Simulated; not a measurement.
# N4C4Na4Se4Ge4F8, PBE: a self-consistent calculation at fixed positions

Program: an electronic-structure code (development build), plane waves with its own PAW datasets. The cell is a stack of two films. It was generated, and needn't be a real material.

## Input

Lengths are in Å, energies in eV and positions fractional. Keys for the starting density, mixing and convergence are left out.

```yaml
crystal:
  lattice:
    - [4.40835, -0.003883, 0.002751]
    - [0.005016, -5.701108, 0.007179]
    - [0.011686, -0.023611, 18.753001]
  atoms:
    - { symbol: "N", position: [0.033469, 0.368925, 0.039524] }
    - { symbol: "N", position: [0.988278, 0.448349, 0.396102] }
    - { symbol: "N", position: [0.506013, 0.939708, 0.655209] }
    - { symbol: "N", position: [0.490159, 0.838493, 0.306371] }
    - { symbol: C, position: [0.995084, 0.530544, 0.084716] }
    - { symbol: C, position: [0.068801, 0.251373, 0.433416] }
    - { symbol: C, position: [0.535541, 0.774698, 0.619515] }
    - { symbol: C, position: [0.512055, 0.009805, 0.273856] }
    - { symbol: Na, position: [0.044008, 0.600334, 0.272783] }
    - { symbol: Na, position: [0.043369, 0.201455, 0.624838] }
    - { symbol: Na, position: [0.509214, 0.707189, 0.42503] }
    - { symbol: Na, position: [0.494493, 0.096123, 0.069826] }
    - { symbol: Se, position: [0.022278, 0.756335, 0.134056] }
    - { symbol: Se, position: [0.010887, 0.034739, 0.482119] }
    - { symbol: Se, position: [0.517609, 0.536201, 0.575031] }
    - { symbol: Se, position: [0.532158, 0.28077, 0.222986] }
    - { symbol: Ge, position: [0.367361, 0.439893, 0.724301] }
    - { symbol: Ge, position: [0.362076, 0.142711, 0.883313] }
    - { symbol: Ge, position: [0.867904, 0.955531, 0.72162] }
    - { symbol: Ge, position: [0.842531, 0.641308, 0.874051] }
    - { symbol: F, position: [0.684602, 0.656879, 0.775521] }
    - { symbol: F, position: [0.695176, 0.328391, 0.913217] }
    - { symbol: F, position: [0.552716, 0.160025, 0.777803] }
    - { symbol: F, position: [0.596915, 0.840423, 0.917678] }
    - { symbol: F, position: [0.081563, 0.934921, 0.828858] }
    - { symbol: F, position: [0.075444, 0.635398, 0.977772] }
    - { symbol: F, position: [0.187826, 0.440771, 0.824197] }
    - { symbol: F, position: [0.196138, 0.123761, 0.972281] }
kpoints:
  mp_grid: { grid: [4, 3, 1], shift: [0.5, 0.0, 0.0] }
magnetization:
  spin_polarized: false
scf:
  occupations: { method: gaussian, width: 0.0227 }
  lower_state_search: "off"
hamiltonian:
  pseudopotentials: { kind: paw }
  xc: pbe
basis:
  ecutwfc: 420
```

## Result

- Free energy: -53998.1344 eV per cell, -1928.5048 eV per atom (its zero depends on the PAW datasets)
- Energy extrapolated to zero smearing: -53998.1327 eV per cell
- Valence electrons: 248
- k-points at the start of the run: 6
- Spin: not polarised

Electrons near each atom are the smooth valence density's integral over a sphere (radii in Å: N 1.02, C 1.06, Na 1.40, Se 1.40, Ge 1.40, F 0.96). The spheres may overlap, only waves up to 11 Å⁻¹ are summed, and the values aren't ionic charges.

| Atom | Electrons |
|---|---|
| N 1 | 5.06 |
| N 2 | 4.88 |
| N 3 | 5.44 |
| N 4 | 5.38 |
| C 5 | 4.80 |
| C 6 | 4.58 |
| C 7 | 5.15 |
| C 8 | 4.77 |
| Na 9 | 8.29 |
| Na 10 | 8.48 |
| Na 11 | 8.26 |
| Na 12 | 8.21 |
| Se 13 | 15.70 |
| Se 14 | 15.78 |
| Se 15 | 15.67 |
| Se 16 | 15.25 |
| Ge 17 | 12.80 |
| Ge 18 | 13.48 |
| Ge 19 | 12.90 |
| Ge 20 | 13.47 |
| F 21 | 6.75 |
| F 22 | 6.73 |
| F 23 | 6.74 |
| F 24 | 6.77 |
| F 25 | 6.73 |
| F 26 | 6.62 |
| F 27 | 6.74 |
| F 28 | 6.73 |

Long-wave Fourier components of the smooth valence density, as its integral over the cell times exp(-iG·r), in electrons:

| h k l | d, Å | Re | Im |
|---|---|---|---|
| 0 0 1 | 18.753 | 18.6 | 39.6 |
| 0 0 2 | 9.377 | -13.7 | 12.3 |
| 0 0 3 | 6.251 | -20.4 | 8.81 |
| 0 1 0 | 5.701 | -1.18 | 0.72 |
| 0 1 1 | 5.458 | 4.86 | 2.07 |
| 0 1 -1 | 5.451 | -4.70 | -6.21 |
| 0 1 2 | 4.877 | 5.97 | 1.78 |
| 0 1 -2 | 4.866 | 7.47 | -1.95 |
| 0 0 4 | 4.688 | -1.54 | 11.2 |
| 1 0 0 | 4.408 | -1.47 | -3.33 |
| 1 0 1 | 4.293 | 3.19 | -12.3 |
| 1 0 -1 | 4.290 | 13.3 | 4.97 |
| 0 1 3 | 4.218 | 6.89 | -15.1 |
| 0 1 -3 | 4.207 | -12.3 | 7.84 |

This state isn't known to be the ground state.
